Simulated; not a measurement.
# Bi8Sr2, r2SCAN: a self-consistent calculation at fixed positions

Program: an electronic-structure code (development build), plane waves with its own PAW datasets. The cell is a known structure type with other elements put in, at an estimated volume. It was generated, and needn't be a real material.

## Input

Lengths are in Å, energies in eV and positions fractional. Keys for the starting density, mixing and convergence are left out.

```yaml
crystal:
  lattice:
    - [0.0, 5.509357, 0.0]
    - [6.387601, -2.754679, 0.0]
    - [-1.701291, 2.754679, -9.608356]
  atoms:
    - { symbol: Bi, position: [0.40451, 0.25814, 0.44912] }
    - { symbol: Bi, position: [0.59549, 0.74186, 0.55088] }
    - { symbol: Bi, position: [0.15147, 0.26137, 0.95843] }
    - { symbol: Bi, position: [0.84853, 0.73863, 0.04157] }
    - { symbol: Bi, position: [0.12513, 0.92911, 0.67885] }
    - { symbol: Bi, position: [0.87487, 0.07089, 0.32115] }
    - { symbol: Bi, position: [0.55169, 0.21847, 0.11509] }
    - { symbol: Bi, position: [0.44831, 0.78153, 0.88491] }
    - { symbol: Sr, position: [0.18161, 0.65051, 0.28729] }
    - { symbol: Sr, position: [0.81839, 0.34949, 0.71271] }
kpoints:
  mp_grid: { grid: [4, 3, 2], shift: [0.5, 0.5, 0.5] }
magnetization:
  spin_polarized: false
scf:
  occupations: { method: fermi_dirac }
  lower_state_search: "off"
hamiltonian:
  pseudopotentials: { kind: paw }
  xc: r2scan
basis:
  ecutwfc: 500
```

## Result

- Free energy: -106400.6647 eV per cell, -10640.0665 eV per atom (its zero depends on the PAW datasets)
- Energy extrapolated to zero smearing: -106400.5590 eV per cell
- Valence electrons: 140
- k-points at the start of the run: 12
- Spin: not polarised

Electrons near each atom are the smooth valence density's integral over a sphere (radii in Å: Bi 1.40, Sr 1.40). The spheres may overlap, only waves up to 11 Å⁻¹ are summed, and the values aren't ionic charges.

| Atom | Electrons |
|---|---|
| Bi 1 | 12.86 |
| Bi 2 | 12.86 |
| Bi 3 | 12.83 |
| Bi 4 | 12.83 |
| Bi 5 | 12.85 |
| Bi 6 | 12.85 |
| Bi 7 | 12.79 |
| Bi 8 | 12.79 |
| Sr 9 | 7.95 |
| Sr 10 | 7.95 |

Long-wave Fourier components of the smooth valence density, as its integral over the cell times exp(-iG·r), in electrons:

| h k l | d, Å | Re | Im |
|---|---|---|---|
| 0 0 1 | 9.608 | 5.16 | 0.00 |
| 0 1 0 | 6.290 | 15.6 | 0.00 |
| 0 1 -1 | 5.741 | 10.5 | 0.00 |
| 1 0 0 | 4.967 | -5.38 | 0.00 |
| 1 -1 1 | 4.967 | -5.39 | 0.00 |
| 0 1 1 | 4.886 | -18.4 | 0.00 |
| 0 0 2 | 4.804 | 14.4 | 0.00 |
| 1 0 1 | 4.799 | 14.2 | 0.00 |
| 1 -1 0 | 4.799 | 14.2 | 0.00 |
| 0 1 -2 | 4.186 | -12.0 | 0.00 |
| 1 0 -1 | 4.106 | -1.85 | 0.00 |
| 1 -1 2 | 4.106 | -1.85 | 0.00 |
| 1 -1 -1 | 3.836 | -3.78 | 0.00 |
| 1 0 2 | 3.836 | -3.77 | 0.00 |

This state isn't known to be the ground state.
